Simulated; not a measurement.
# Na8Ge8Al8, r2SCAN: a self-consistent calculation at fixed positions

Program: an electronic-structure code (development build), plane waves with its own PAW datasets. The cell is strained, with displaced atoms. It was generated, and needn't be a real material.

## Input

Lengths are in Å, energies in eV and positions fractional. Keys for the starting density, mixing and convergence are left out.

```yaml
crystal:
  lattice:
    - [8.400892, -0.005499, -0.09254]
    - [-0.005499, 8.097244, 0.041667]
    - [4.117918, 0.03441, 7.678422]
  atoms:
    - { symbol: Na, position: [0.33015, 0.081856, 0.629071] }
    - { symbol: Na, position: [0.324576, 0.632192, 0.64368] }
    - { symbol: Na, position: [0.825192, 0.144859, 0.652375] }
    - { symbol: Na, position: [0.813188, 0.648942, 0.64652] }
    - { symbol: Na, position: [0.179703, 0.391704, 0.380081] }
    - { symbol: Na, position: [0.182533, 0.890386, 0.377148] }
    - { symbol: Na, position: [0.678942, 0.378518, 0.347073] }
    - { symbol: Na, position: [0.682747, 0.879698, 0.389755] }
    - { symbol: Ge, position: [0.028009, 0.125667, 0.25168] }
    - { symbol: Ge, position: [0.973845, 0.617792, 0.204883] }
    - { symbol: Ge, position: [0.5124, 0.135284, 0.184912] }
    - { symbol: Ge, position: [0.515142, 0.603437, 0.211583] }
    - { symbol: Ge, position: [0.481442, 0.398793, 0.808242] }
    - { symbol: Ge, position: [0.431702, 0.887513, 0.810134] }
    - { symbol: Ge, position: [0.009528, 0.368514, 0.746811] }
    - { symbol: Ge, position: [0.002618, 0.874783, 0.78245] }
    - { symbol: Al, position: [0.377282, 0.118276, 0.002391] }
    - { symbol: Al, position: [0.365726, 0.618255, 0.989752] }
    - { symbol: Al, position: [0.87862, 0.075801, 0.978718] }
    - { symbol: Al, position: [0.878754, 0.601992, 0.013459] }
    - { symbol: Al, position: [0.113129, 0.397554, 0.009045] }
    - { symbol: Al, position: [0.108333, 0.898008, 0.016014] }
    - { symbol: Al, position: [0.644545, 0.386518, 0.986583] }
    - { symbol: Al, position: [0.622868, 0.871533, 0.008066] }
kpoints:
  mp_grid: { grid: [3, 3, 3], shift: [0.0, 0.5, 0.0] }
magnetization:
  spin_polarized: false
scf:
  occupations: { method: fermi_dirac }
  lower_state_search: "off"
hamiltonian:
  pseudopotentials: { kind: paw }
  xc: r2scan
basis:
  ecutwfc: 500
```

## Result

- Free energy: -50656.8059 eV per cell, -2110.7002 eV per atom (its zero depends on the PAW datasets)
- Energy extrapolated to zero smearing: -50656.7579 eV per cell
- Valence electrons: 208
- k-points at the start of the run: 14
- Spin: not polarised

Electrons near each atom are the smooth valence density's integral over a sphere (radii in Å: Na 1.40, Ge 1.40, Al 1.40). The spheres may overlap, only waves up to 11 Å⁻¹ are summed, and the values aren't ionic charges.

| Atom | Electrons |
|---|---|
| Na 1 | 8.29 |
| Na 2 | 8.28 |
| Na 3 | 8.30 |
| Na 4 | 8.24 |
| Na 5 | 8.26 |
| Na 6 | 8.26 |
| Na 7 | 8.26 |
| Na 8 | 8.21 |
| Ge 9 | 12.92 |
| Ge 10 | 13.28 |
| Ge 11 | 13.15 |
| Ge 12 | 13.03 |
| Ge 13 | 13.16 |
| Ge 14 | 13.21 |
| Ge 15 | 12.88 |
| Ge 16 | 13.15 |
| Al 17 | 2.21 |
| Al 18 | 2.16 |
| Al 19 | 2.18 |
| Al 20 | 2.34 |
| Al 21 | 2.08 |
| Al 22 | 2.22 |
| Al 23 | 2.18 |
| Al 24 | 2.01 |

Long-wave Fourier components of the smooth valence density, as the integral over the cell of the density times exp(-iG·r), in electrons:

| h k l | d, Å | Re | Im |
|---|---|---|---|
| 0 1 0 | 8.097 | -0.62 | 0.63 |
| 0 0 1 | 7.723 | -1.63 | 2.25 |
| 1 0 0 | 7.447 | 0.79 | -5.17 |
| 1 0 1 | 7.313 | -1.65 | 2.35 |
| 0 1 1 | 5.617 | -6.78 | 4.78 |
| 0 1 -1 | 5.561 | 2.17 | -2.72 |
| 1 -1 0 | 5.497 | 1.80 | -7.01 |
| 1 1 0 | 5.465 | 3.11 | -6.90 |
| 1 1 1 | 5.437 | 1.98 | 10.8 |
| 1 -1 1 | 5.417 | -5.55 | -14.8 |
| 1 0 -1 | 4.433 | -17.1 | -1.22 |
| 1 0 2 | 4.348 | -2.18 | -1.64 |
| 2 0 1 | 4.200 | -4.11 | 2.13 |
| 0 2 0 | 4.048 | 11.7 | 1.34 |

This state isn't known to be the ground state.
